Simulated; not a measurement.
# PrNi2Si2, PBE: a self-consistent calculation at fixed positions

Program: an electronic-structure code (development build), plane waves with its own PAW datasets. The cell is disordered. It was generated, and needn't be a real material.

## Input

Lengths are in Å, energies in eV and positions fractional. Keys for the starting density, mixing and convergence are left out.

```yaml
crystal:
  lattice:
    - [4.990617, 0.396378, -0.408696]
    - [0.047729, 3.862216, 0.534565]
    - [-0.116367, 0.045524, 4.281339]
  atoms:
    - { symbol: Pr, position: [0.152596, 0.549945, 0.146916] }
    - { symbol: Ni, position: [0.324977, 0.95989, 0.614876] }
    - { symbol: Ni, position: [0.62733, 0.888804, 0.088549] }
    - { symbol: Si, position: [0.689509, 0.332374, 0.359119] }
    - { symbol: Si, position: [0.579712, 0.440211, 0.812324] }
kpoints:
  mp_grid: { grid: [4, 5, 4], shift: [0.5, 0.5, 0.0] }
magnetization:
  spin_polarized: false
scf:
  occupations: { method: cold, width: 0.0176 }
  lower_state_search: "off"
hamiltonian:
  pseudopotentials: { kind: paw }
  xc: pbe
basis:
  ecutwfc: 420
```

## Result

- Free energy: -19885.2376 eV per cell, -3977.0475 eV per atom (its zero depends on the PAW datasets)
- Energy extrapolated to zero smearing: -19885.2377 eV per cell
- Valence electrons: 57
- k-points at the start of the run: 40
- Spin: not polarised

Electrons near each atom are the smooth valence density's integral over a sphere (radii in Å: Pr 1.40, Ni 1.38, Si 1.40). The spheres may overlap, only waves up to 11 Å⁻¹ are summed, and the values aren't ionic charges.

| Atom | Electrons |
|---|---|
| Pr 1 | 10.61 |
| Ni 2 | 17.76 |
| Ni 3 | 18.23 |
| Si 4 | 3.97 |
| Si 5 | 4.07 |

Long-wave Fourier components of the smooth valence density, as its integral over the cell times exp(-iG·r), in electrons:

| h k l | d, Å | Re | Im |
|---|---|---|---|
| 1 0 0 | 4.971 | -16.4 | -6.77 |
| 0 0 1 | 4.205 | 5.87 | -4.17 |
| 0 1 0 | 3.839 | 16.3 | 13.5 |
| 1 0 -1 | 3.421 | -11.6 | 17.4 |
| 1 1 0 | 3.191 | -16.2 | -6.81 |
| 0 1 1 | 3.087 | -1.06 | 13.7 |
| 1 0 1 | 3.035 | 8.22 | 12.0 |
| 1 -1 0 | 2.905 | -14.0 | 5.05 |
| 0 1 -1 | 2.636 | -6.69 | -0.48 |
| 1 -1 -1 | 2.635 | -11.4 | 21.2 |
| 1 1 1 | 2.610 | 2.63 | 19.0 |
| 2 0 0 | 2.485 | -9.03 | -6.75 |
| 1 1 -1 | 2.479 | -20.8 | 6.64 |
| 2 0 -1 | 2.263 | 18.9 | -15.4 |

This state isn't known to be the ground state.
